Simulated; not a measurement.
# TbPt, PBE: a self-consistent calculation at fixed positions

Program: an electronic-structure code (development build), plane waves with its own PAW datasets. The cell is a known structure type with other elements put in, then strained and with its atoms displaced. It was generated, and needn't be a real material.

## Input

Lengths are in Å, energies in eV and positions fractional. Keys for the starting density, mixing and convergence are left out.

```yaml
crystal:
  lattice:
    - [3.492497, -0.027108, -0.046828]
    - [-0.027108, 3.443976, -0.08638]
    - [-0.046828, -0.08638, 3.437236]
  atoms:
    - { symbol: Tb, position: [0.998696, 0.019239, 0.998146] }
    - { symbol: Pt, position: [0.451873, 0.517281, 0.472662] }
kpoints:
  mp_grid: { grid: [5, 5, 5], shift: [0.5, 0.0, 0.0] }
magnetization:
  spin_polarized: false
scf:
  occupations: { method: fermi_dirac }
  lower_state_search: "off"
hamiltonian:
  pseudopotentials: { kind: paw }
  xc: pbe
basis:
  ecutwfc: 420
```

## Result

- Free energy: -22463.7906 eV per cell, -11231.8953 eV per atom (its zero depends on the PAW datasets)
- Energy extrapolated to zero smearing: -22463.3862 eV per cell
- Valence electrons: 37
- k-points at the start of the run: 63
- Spin: not polarised

Electrons near each atom are the smooth valence density's integral over a sphere (radii in Å: Tb 1.40, Pt 1.40). The spheres may overlap, only waves up to 11 Å⁻¹ are summed, and the values aren't ionic charges.

| Atom | Electrons |
|---|---|
| Tb 1 | 17.01 |
| Pt 2 | 17.02 |

Long-wave Fourier components of the smooth valence density, as the integral over the cell of the density times exp(-iG·r), in electrons:

| h k l | d, Å | Re | Im |
|---|---|---|---|
| 1 0 0 | 3.491 | 1.18 | -3.60 |
| 0 1 0 | 3.440 | 0.57 | -0.22 |
| 0 0 1 | 3.433 | 0.78 | -1.96 |
| 0 1 -1 | 2.494 | 18.4 | -3.78 |
| 1 0 -1 | 2.482 | 18.6 | 1.12 |
| 1 -1 0 | 2.471 | 17.8 | 4.77 |
| 1 1 0 | 2.430 | 18.0 | 0.57 |
| 1 0 1 | 2.415 | 17.2 | 4.09 |
| 0 1 1 | 2.371 | 17.7 | -0.49 |
| 1 1 -1 | 2.037 | 1.37 | -1.13 |
| 1 -1 1 | 2.022 | 2.42 | -2.43 |
| 1 -1 -1 | 1.990 | 1.57 | -0.58 |
| 1 1 1 | 1.934 | 1.82 | -2.86 |
| 2 0 0 | 1.746 | 10.2 | 2.88 |

This state isn't known to be the ground state. Spin polarisation was switched off, and a magnetic state may lie much lower.
